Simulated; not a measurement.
# MnO2, PBE: a self-consistent calculation at fixed positions

Program: an electronic-structure code (development build), plane waves with its own PAW datasets. The cell is a known structure type with other elements put in, at an estimated volume. It was generated, and needn't be a real material.

## Input

Lengths are in Å, energies in eV and positions fractional. Keys for the starting density, mixing and convergence are left out.

```yaml
crystal:
  lattice:
    - [0.0, 2.330423, 2.330423]
    - [2.330423, 0.0, 2.330423]
    - [2.330423, 2.330423, 0.0]
  atoms:
    - { symbol: Mn, position: [0.0, 0.0, 0.0] }
    - { symbol: O, position: [0.25, 0.25, 0.25] }
    - { symbol: O, position: [0.75, 0.75, 0.75] }
kpoints:
  mp_grid: { grid: [7, 7, 7], shift: [0.0, 0.0, 0.0] }
magnetization:
  spin_polarized: false
scf:
  occupations: { method: fermi_dirac }
  lower_state_search: "off"
hamiltonian:
  pseudopotentials: { kind: paw }
  xc: pbe
basis:
  ecutwfc: 420
```

## Result

- Free energy: -5031.9749 eV per cell, -1677.3250 eV per atom (its zero depends on the PAW datasets)
- Energy extrapolated to zero smearing: -5031.9066 eV per cell
- Valence electrons: 27
- k-points at the start of the run: 20
- Spin: not polarised

Electrons near each atom are the smooth valence density's integral over a sphere (radii in Å: Mn 1.40, O 0.95). The spheres may overlap, only waves up to 11 Å⁻¹ are summed, and the values aren't ionic charges.

| Atom | Electrons |
|---|---|
| Mn 1 | 15.36 |
| O 2 | 5.67 |
| O 3 | 5.67 |

Long-wave Fourier components of the smooth valence density, as its integral over the cell times exp(-iG·r), in electrons:

| h k l | d, Å | Re | Im |
|---|---|---|---|
| 0 0 1 | 2.691 | 9.59 | 0.00 |
| 0 1 0 | 2.691 | 9.59 | 0.00 |
| 1 0 0 | 2.691 | 9.59 | 0.00 |
| 1 1 1 | 2.691 | 9.59 | 0.00 |
| 0 1 1 | 2.330 | 1.40 | 0.00 |
| 1 0 1 | 2.330 | 1.40 | 0.00 |
| 1 1 0 | 2.330 | 1.40 | 0.00 |
| 0 1 -1 | 1.648 | 10.3 | 0.00 |
| 1 0 -1 | 1.648 | 10.3 | 0.00 |
| 1 1 2 | 1.648 | 10.3 | 0.00 |
| 1 2 1 | 1.648 | 10.3 | 0.00 |
| 1 -1 0 | 1.648 | 10.3 | 0.00 |
| 2 1 1 | 1.648 | 10.3 | 0.00 |
| 0 1 2 | 1.405 | 4.62 | 0.00 |

This state isn't known to be the ground state.
